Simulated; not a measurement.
# Ag4Al2, r2SCAN: a self-consistent calculation at fixed positions

Program: an electronic-structure code (development build), plane waves with its own PAW datasets. The cell is a known structure type with other elements put in, at an estimated volume. It was generated, and needn't be a real material.

## Input

Lengths are in Å, energies in eV and positions fractional. Keys for the starting density, mixing and convergence are left out.

```yaml
crystal:
  lattice:
    - [0.0, 3.798717, 3.798717]
    - [3.798717, 0.0, 3.798717]
    - [3.798717, 3.798717, 0.0]
  atoms:
    - { symbol: Ag, position: [0.625, 0.625, 0.625] }
    - { symbol: Ag, position: [0.125, 0.625, 0.625] }
    - { symbol: Ag, position: [0.625, 0.625, 0.125] }
    - { symbol: Ag, position: [0.625, 0.125, 0.625] }
    - { symbol: Al, position: [0.0, 0.0, 0.0] }
    - { symbol: Al, position: [0.25, 0.25, 0.25] }
kpoints:
  mp_grid: { grid: [4, 4, 4], shift: [0.0, 0.0, 0.0] }
magnetization:
  spin_polarized: false
scf:
  occupations: { method: fermi_dirac }
  lower_state_search: "off"
hamiltonian:
  pseudopotentials: { kind: paw }
  xc: r2scan
basis:
  ecutwfc: 500
```

## Result

- Free energy: -31495.4526 eV per cell, -5249.2421 eV per atom (its zero depends on the PAW datasets)
- Energy extrapolated to zero smearing: -31495.4312 eV per cell
- Valence electrons: 82
- k-points at the start of the run: 8
- Spin: not polarised

Electrons near each atom are the smooth valence density's integral over a sphere (radii in Å: Ag 1.40, Al 1.40). The spheres may overlap, only waves up to 11 Å⁻¹ are summed, and the values aren't ionic charges.

| Atom | Electrons |
|---|---|
| Ag 1 | 18.24 |
| Ag 2 | 18.24 |
| Ag 3 | 18.24 |
| Ag 4 | 18.24 |
| Al 5 | 1.67 |
| Al 6 | 1.67 |

Long-wave Fourier components of the smooth valence density, as its integral over the cell times exp(-iG·r), in electrons:

| h k l | d, Å | Re | Im |
|---|---|---|---|
| 1 1 1 | 4.386 | -20.6 | -20.6 |
| 0 0 1 | 4.386 | -20.6 | 20.6 |
| 0 1 0 | 4.386 | -20.6 | 20.6 |
| 1 0 0 | 4.386 | -20.6 | 20.6 |
| 1 1 2 | 2.686 | 0.34 | 0.00 |
| 1 -1 0 | 2.686 | 0.34 | 0.00 |
| 0 1 -1 | 2.686 | 0.34 | 0.00 |
| 1 0 -1 | 2.686 | 0.34 | 0.00 |
| 1 2 1 | 2.686 | 0.34 | 0.00 |
| 2 1 1 | 2.686 | 0.34 | 0.00 |
| 1 -1 1 | 2.291 | 13.9 | -13.9 |
| 1 -1 -1 | 2.291 | 13.9 | 13.9 |
| 0 2 1 | 2.291 | 13.9 | 13.9 |
| 1 2 2 | 2.291 | 13.9 | -13.9 |

This state isn't known to be the ground state.
